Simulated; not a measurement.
# F6RuCu, PBE: a self-consistent calculation at fixed positions

Program: an electronic-structure code (development build), plane waves with its own PAW datasets. The cell is a known structure type with other elements put in, then strained and with its atoms displaced. It was generated, and needn't be a real material.

## Input

Lengths are in Å, energies in eV and positions fractional. Keys for the starting density, mixing and convergence are left out.

```yaml
crystal:
  lattice:
    - [2.915361, 1.431207, 4.095352]
    - [-2.142389, 4.374489, -0.046503]
    - [-2.374684, 1.390003, 4.078425]
  atoms:
    - { symbol: F, position: [0.75255, 0.24471, 0.121492] }
    - { symbol: F, position: [0.261983, 0.760575, 0.864253] }
    - { symbol: F, position: [0.734727, 0.608157, 0.533695] }
    - { symbol: F, position: [0.25315, 0.38591, 0.465618] }
    - { symbol: Ru, position: [0.494928, 0.509668, 0.997562] }
    - { symbol: Cu, position: [9.7e-05, 0.009414, 0.993486] }
    - { symbol: F, position: [0.251481, 0.139019, 0.129519] }
    - { symbol: F, position: [0.74739, 0.866265, 0.892084] }
kpoints:
  mp_grid: { grid: [4, 4, 5], shift: [0.0, 0.5, 0.5] }
magnetization:
  spin_polarized: false
scf:
  occupations: { method: fermi_dirac }
  lower_state_search: "off"
hamiltonian:
  pseudopotentials: { kind: paw }
  xc: pbe
basis:
  ecutwfc: 420
```

## Result

- Free energy: -17349.5540 eV per cell, -2168.6943 eV per atom (its zero depends on the PAW datasets)
- Energy extrapolated to zero smearing: -17349.3935 eV per cell
- Valence electrons: 77
- k-points at the start of the run: 40
- Spin: not polarised

Electrons near each atom are the smooth valence density's integral over a sphere (radii in Å: F 0.96, Ru 1.40, Cu 1.40). The spheres may overlap, only waves up to 11 Å⁻¹ are summed, and the values aren't ionic charges.

| Atom | Electrons |
|---|---|
| F 1 | 6.75 |
| F 2 | 6.77 |
| F 3 | 6.75 |
| F 4 | 6.77 |
| Ru 5 | 16.43 |
| Cu 6 | 19.37 |
| F 7 | 6.77 |
| F 8 | 6.78 |

Long-wave Fourier components of the smooth valence density, as its integral over the cell times exp(-iG·r), in electrons:

| h k l | d, Å | Re | Im |
|---|---|---|---|
| 1 0 0 | 4.469 | 3.01 | -0.37 |
| 0 1 0 | 4.164 | 3.62 | -0.58 |
| 1 0 1 | 4.099 | 2.72 | 0.57 |
| 0 1 1 | 3.999 | 3.17 | 0.16 |
| 0 0 1 | 3.740 | 31.9 | 0.54 |
| 1 -1 0 | 3.574 | 31.1 | 2.57 |
| 1 1 1 | 3.535 | 31.8 | 0.87 |
| 1 1 0 | 2.700 | 18.5 | -1.94 |
| 1 -1 -1 | 2.624 | 16.4 | 2.13 |
| 2 0 1 | 2.602 | 17.1 | 2.75 |
| 1 -1 1 | 2.545 | 10.5 | 1.94 |
| 1 1 2 | 2.455 | 6.08 | 0.79 |
| 0 2 1 | 2.433 | 6.40 | -1.13 |
| 1 0 -1 | 2.334 | 7.21 | 0.50 |

This state isn't known to be the ground state.
